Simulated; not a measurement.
# O4Na4Cu4, PBE: a self-consistent calculation at fixed positions

Program: an electronic-structure code (development build), plane waves with its own PAW datasets. The cell is strained, with displaced atoms. It was generated, and needn't be a real material.

## Input

Lengths are in Å, energies in eV and positions fractional. Keys for the starting density, mixing and convergence are left out.

```yaml
crystal:
  lattice:
    - [0.001428, 0.000173, 4.602602]
    - [4.370324, -4.368095, 2.302493]
    - [4.372243, 4.371442, -2.299781]
  atoms:
    - { symbol: O, position: [0.976327, 0.313237, 0.298426] }
    - { symbol: O, position: [0.28713, 0.708165, 0.286536] }
    - { symbol: O, position: [0.999451, 0.704537, 0.712152] }
    - { symbol: O, position: [0.697012, 0.280359, 0.704501] }
    - { symbol: Na, position: [0.173442, 0.327395, 0.67994] }
    - { symbol: Na, position: [0.475044, 0.332216, 0.307126] }
    - { symbol: Na, position: [0.822098, 0.664181, 0.340659] }
    - { symbol: Na, position: [0.493721, 0.667459, 0.675994] }
    - { symbol: Cu, position: [0.138755, 0.006706, 0.289952] }
    - { symbol: Cu, position: [0.134199, 0.707747, 0.991742] }
    - { symbol: Cu, position: [0.830029, 0.009784, 0.699616] }
    - { symbol: Cu, position: [0.871797, 0.30138, 0.997993] }
kpoints:
  mp_grid: { grid: [5, 3, 3], shift: [0.5, 0.0, 0.0] }
magnetization:
  spin_polarized: false
scf:
  occupations: { method: fermi_dirac }
  lower_state_search: "off"
hamiltonian:
  pseudopotentials: { kind: paw }
  xc: pbe
basis:
  ecutwfc: 420
```

## Result

- Free energy: -34717.4748 eV per cell, -2893.1229 eV per atom (its zero depends on the PAW datasets)
- Energy extrapolated to zero smearing: -34717.4746 eV per cell
- Valence electrons: 136
- k-points at the start of the run: 23
- Spin: not polarised

Electrons near each atom are the smooth valence density's integral over a sphere (radii in Å: O 0.95, Na 1.40, Cu 1.40). The spheres may overlap, only waves up to 11 Å⁻¹ are summed, and the values aren't ionic charges.

| Atom | Electrons |
|---|---|
| O 1 | 5.69 |
| O 2 | 5.71 |
| O 3 | 5.76 |
| O 4 | 5.81 |
| Na 5 | 8.51 |
| Na 6 | 8.50 |
| Na 7 | 8.54 |
| Na 8 | 8.46 |
| Cu 9 | 18.98 |
| Cu 10 | 19.46 |
| Cu 11 | 19.51 |
| Cu 12 | 19.10 |

Long-wave Fourier components of the smooth valence density, as the integral over the cell of the density times exp(-iG·r), in electrons:

| h k l | d, Å | Re | Im |
|---|---|---|---|
| 0 0 1 | 6.183 | 5.01 | 0.96 |
| 0 1 0 | 6.179 | 2.53 | -1.62 |
| 0 1 1 | 4.371 | -11.1 | 0.55 |
| 0 1 -1 | 4.370 | -10.2 | -0.48 |
| 1 1 0 | 4.074 | 34.3 | 0.95 |
| 1 0 0 | 4.072 | 39.8 | 0.66 |
| 1 1 -1 | 4.072 | 38.5 | -0.50 |
| 1 0 -1 | 4.072 | 41.0 | -0.78 |
| 0 0 2 | 3.092 | -27.4 | 0.33 |
| 0 2 0 | 3.089 | -24.2 | -1.85 |
| 1 1 1 | 2.981 | -9.26 | -1.47 |
| 1 0 1 | 2.980 | -4.53 | -3.68 |
| 1 2 0 | 2.980 | -5.61 | 3.31 |
| 1 1 -2 | 2.979 | -10.5 | -0.62 |

This state isn't known to be the ground state.
